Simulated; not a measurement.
# Ce4Ir4B4, PBE: a self-consistent calculation at fixed positions

Program: an electronic-structure code (development build), plane waves with its own PAW datasets. The cell is a known structure type with other elements put in, then strained and with its atoms displaced. It was generated, and needn't be a real material.

## Input

Lengths are in Å, energies in eV and positions fractional. Keys for the starting density, mixing and convergence are left out.

```yaml
crystal:
  lattice:
    - [0.126927, 5.392923, 3.729148]
    - [-0.132655, -5.258296, 3.527647]
    - [6.124017, 0.08108, -3.633299]
  atoms:
    - { symbol: Ce, position: [0.482382, 0.511473, 0.997177] }
    - { symbol: Ce, position: [0.00991, 0.491623, 0.507472] }
    - { symbol: Ce, position: [0.025452, 0.5318, 0.011205] }
    - { symbol: Ce, position: [0.994213, 0.960722, 0.4696] }
    - { symbol: Ir, position: [0.465454, 0.231223, 0.502873] }
    - { symbol: Ir, position: [0.27268, 0.025231, 0.988001] }
    - { symbol: Ir, position: [0.497683, 0.742361, 0.501732] }
    - { symbol: Ir, position: [0.754316, 0.012936, 0.017632] }
    - { symbol: B, position: [0.151805, 0.283049, 0.243367] }
    - { symbol: B, position: [0.570438, 0.979905, 0.266178] }
    - { symbol: B, position: [0.743167, 0.670917, 0.742156] }
    - { symbol: B, position: [0.442993, 0.044584, 0.74894] }
kpoints:
  mp_grid: { grid: [3, 4, 3], shift: [0.5, 0.0, 0.0] }
magnetization:
  spin_polarized: false
scf:
  occupations: { method: fermi_dirac }
  lower_state_search: "off"
hamiltonian:
  pseudopotentials: { kind: paw }
  xc: pbe
basis:
  ecutwfc: 420
```

## Result

- Free energy: -74666.8547 eV per cell, -6222.2379 eV per atom (its zero depends on the PAW datasets)
- Energy extrapolated to zero smearing: -74666.4184 eV per cell
- Valence electrons: 128
- k-points at the start of the run: 19
- Spin: not polarised

Electrons near each atom are the smooth valence density's integral over a sphere (radii in Å: Ce 1.40, Ir 1.40, B 1.15). The spheres may overlap, only waves up to 11 Å⁻¹ are summed, and the values aren't ionic charges.

| Atom | Electrons |
|---|---|
| Ce 1 | 9.46 |
| Ce 2 | 9.44 |
| Ce 3 | 9.39 |
| Ce 4 | 9.45 |
| Ir 5 | 15.75 |
| Ir 6 | 15.74 |
| Ir 7 | 15.72 |
| Ir 8 | 15.80 |
| B 9 | 2.55 |
| B 10 | 2.50 |
| B 11 | 2.49 |
| B 12 | 2.56 |

Long-wave Fourier components of the smooth valence density, as its integral over the cell times exp(-iG·r), in electrons:

| h k l | d, Å | Re | Im |
|---|---|---|---|
| 0 0 1 | 6.116 | -0.27 | -1.92 |
| 1 0 0 | 5.515 | -15.7 | -5.18 |
| 1 0 -1 | 5.404 | 9.35 | 5.13 |
| 0 1 -1 | 5.369 | 13.0 | -0.26 |
| 1 -1 0 | 5.318 | 0.94 | 1.05 |
| 0 1 0 | 5.247 | 14.9 | 0.04 |
| 1 -1 1 | 4.113 | 4.95 | 1.18 |
| 1 -1 -1 | 3.920 | -8.34 | 1.74 |
| 1 1 -1 | 3.627 | -1.54 | 2.96 |
| 1 0 1 | 3.430 | 10.3 | -1.76 |
| 0 1 -2 | 3.399 | 9.55 | -2.35 |
| 1 0 -2 | 3.351 | -14.3 | -5.28 |
| 0 1 1 | 3.307 | 8.42 | -4.05 |
| 2 -1 0 | 3.160 | -30.4 | 0.86 |

This state isn't known to be the ground state.
